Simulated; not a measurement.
# Zn6Ti2, PBE with spin-orbit coupling: a self-consistent calculation at fixed positions

Program: an electronic-structure code (development build), plane waves with its own PAW datasets. The cell matches entry 1527931 of the Crystallography Open Database, at 1.000 times its volume per atom.

## Input

Lengths are in Å, energies in eV and positions fractional. Keys for the starting density, mixing and convergence are left out.

```yaml
crystal:
  lattice:
    - [3.932359, 0.0, 0.0]
    - [0.0, 3.932359, 0.0]
    - [0.0, 0.0, 7.864718]
  atoms:
    - { symbol: Zn, position: [0.0, 0.5, 0.25] }
    - { symbol: Zn, position: [0.0, 0.5, 0.75] }
    - { symbol: Zn, position: [0.5, 0.0, 0.25] }
    - { symbol: Zn, position: [0.5, 0.0, 0.75] }
    - { symbol: Zn, position: [0.5, 0.5, 0.0] }
    - { symbol: Zn, position: [0.5, 0.5, 0.5] }
    - { symbol: Ti, position: [0.0, 0.0, 0.0], spin: 1, spin_axis: [0.0, 0.0, 1.0] }
    - { symbol: Ti, position: [0.0, 0.0, 0.5], spin: 1, spin_axis: [0.0, 0.0, 1.0] }
kpoints:
  mp_grid: { grid: [5, 5, 3], shift: [0.0, 0.0, 0.0] }
magnetization:
  noncollinear: true
  spin_orbit: true
scf:
  occupations: { method: fermi_dirac }
hamiltonian:
  pseudopotentials: { kind: paw_fr }
  xc: pbe
basis:
  ecutwfc: 420
```

## Result

- Free energy: -24915.6947 eV per cell, -3114.4618 eV per atom (its zero depends on the PAW datasets)
- Energy extrapolated to zero smearing: -24915.5819 eV per cell
- Valence electrons: 96
- k-points at the start of the run: 12
- Spin: spinor wavefunctions, with every site's spin moment under 0.01 μB

Electrons near each atom are the smooth valence density's integral over a sphere (radii in Å: Zn 1.40, Ti 1.40). The spheres may overlap, only waves up to 11 Å⁻¹ are summed, and the values aren't ionic charges.

| Atom | Electrons |
|---|---|
| Zn 1 | 11.38 |
| Zn 2 | 11.38 |
| Zn 3 | 11.38 |
| Zn 4 | 11.38 |
| Zn 5 | 11.37 |
| Zn 6 | 11.37 |
| Ti 7 | 10.79 |
| Ti 8 | 10.79 |

Long-wave Fourier components of the smooth valence density, as its integral over the cell times exp(-iG·r), in electrons:

| h k l | d, Å | Re | Im |
|---|---|---|---|
| 0 0 2 | 3.932 | -1.64 | 0.00 |
| 0 1 0 | 3.932 | -1.64 | 0.00 |
| 1 0 0 | 3.932 | -1.64 | 0.00 |
| 0 1 2 | 2.781 | -2.59 | 0.00 |
| 0 1 -2 | 2.781 | -2.59 | 0.00 |
| 1 0 2 | 2.781 | -2.59 | 0.00 |
| 1 0 -2 | 2.781 | -2.59 | 0.00 |
| 1 1 0 | 2.781 | -2.60 | 0.00 |
| 1 -1 0 | 2.781 | -2.60 | 0.00 |
| 1 1 2 | 2.270 | 53.2 | 0.00 |
| 1 1 -2 | 2.270 | 53.2 | 0.00 |
| 1 -1 2 | 2.270 | 53.2 | 0.00 |
| 1 -1 -2 | 2.270 | 53.2 | 0.00 |
| 0 0 4 | 1.966 | 47.0 | 0.00 |

This state isn't known to be the ground state.
